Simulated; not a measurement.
# Re2Ag2O8, LDA: a self-consistent calculation at fixed positions

Program: an electronic-structure code (development build), plane waves with its own PAW datasets. The cell is a slab in vacuum. It was generated, and needn't be a real material.

## Input

Lengths are in Å, energies in eV and positions fractional. Keys for the starting density, mixing and convergence are left out.

```yaml
crystal:
  lattice:
    - [5.485466, 0.0, 0.0]
    - [-2.735015, 10.174058, 0.0]
    - [0.0, 0.0, 19.14892015]
  atoms:
    - { symbol: Re, position: [0.042982, 0.601168, 0.46213242] }
    - { symbol: Re, position: [0.852635, 0.21817, 0.426543] }
    - { symbol: Ag, position: [0.24923, 0.001424, 0.51353008] }
    - { symbol: Ag, position: [0.440854, 0.397147, 0.54773133] }
    - { symbol: O, position: [0.271892, 0.767955, 0.47400492] }
    - { symbol: O, position: [0.116998, 0.214355, 0.49188171] }
    - { symbol: O, position: [0.897334, 0.595657, 0.55040397] }
    - { symbol: O, position: [0.674952, 0.332134, 0.44813463] }
    - { symbol: O, position: [0.635319, 0.056965, 0.4299259] }
    - { symbol: O, position: [0.61314, 0.185974, 0.57345701] }
    - { symbol: O, position: [0.794451, 0.828052, 0.51008677] }
    - { symbol: O, position: [0.239936, 0.492812, 0.447594] }
kpoints:
  mp_grid: { grid: [4, 2, 1], shift: [0.0, 0.5, 0.0] }
magnetization:
  spin_polarized: false
scf:
  occupations: { method: fermi_dirac }
hamiltonian:
  pseudopotentials: { kind: paw }
  xc: lda
basis:
  ecutwfc: 420
efield:
  axis: 3
  dipole_correction: true
```

## Result

- Free energy: -40546.9940 eV per cell, -3378.9162 eV per atom (its zero depends on the PAW datasets)
- Energy extrapolated to zero smearing: -40546.7037 eV per cell
- Valence electrons: 116
- k-points at the start of the run: 4
- Spin: not polarised

Electrons near each atom are the smooth valence density's integral over a sphere (radii in Å: Re 1.40, Ag 1.40, O 0.95). The spheres may overlap, only waves up to 11 Å⁻¹ are summed, and the values aren't ionic charges.

| Atom | Electrons |
|---|---|
| Re 1 | 14.07 |
| Re 2 | 14.17 |
| Ag 3 | 17.62 |
| Ag 4 | 17.67 |
| O 5 | 5.43 |
| O 6 | 5.47 |
| O 7 | 5.45 |
| O 8 | 5.59 |
| O 9 | 5.53 |
| O 10 | 5.18 |
| O 11 | 5.14 |
| O 12 | 5.59 |

Long-wave Fourier components of the smooth valence density, as the integral over the cell of the density times exp(-iG·r), in electrons:

| h k l | d, Å | Re | Im |
|---|---|---|---|
| 0 0 1 | 19.149 | -110 | -5.52 |
| 0 1 0 | 10.174 | -5.67 | -20.7 |
| 0 0 2 | 9.575 | 91.8 | 9.21 |
| 0 1 1 | 8.985 | 3.37 | 16.7 |
| 0 1 -1 | 8.985 | 6.75 | 19.2 |
| 0 1 2 | 6.973 | -0.81 | -8.72 |
| 0 1 -2 | 6.973 | -5.66 | -12.8 |
| 0 0 3 | 6.383 | -67.2 | -10.1 |
| 0 1 3 | 5.407 | -1.46 | -0.60 |
| 0 1 -3 | 5.407 | 2.01 | 3.16 |
| 1 0 0 | 5.297 | 2.42 | -9.20 |
| 1 -1 0 | 5.295 | -13.1 | -15.7 |
| 1 0 1 | 5.106 | 1.34 | 2.25 |
| 1 0 -1 | 5.106 | -6.56 | 18.9 |

This state isn't known to be the ground state.
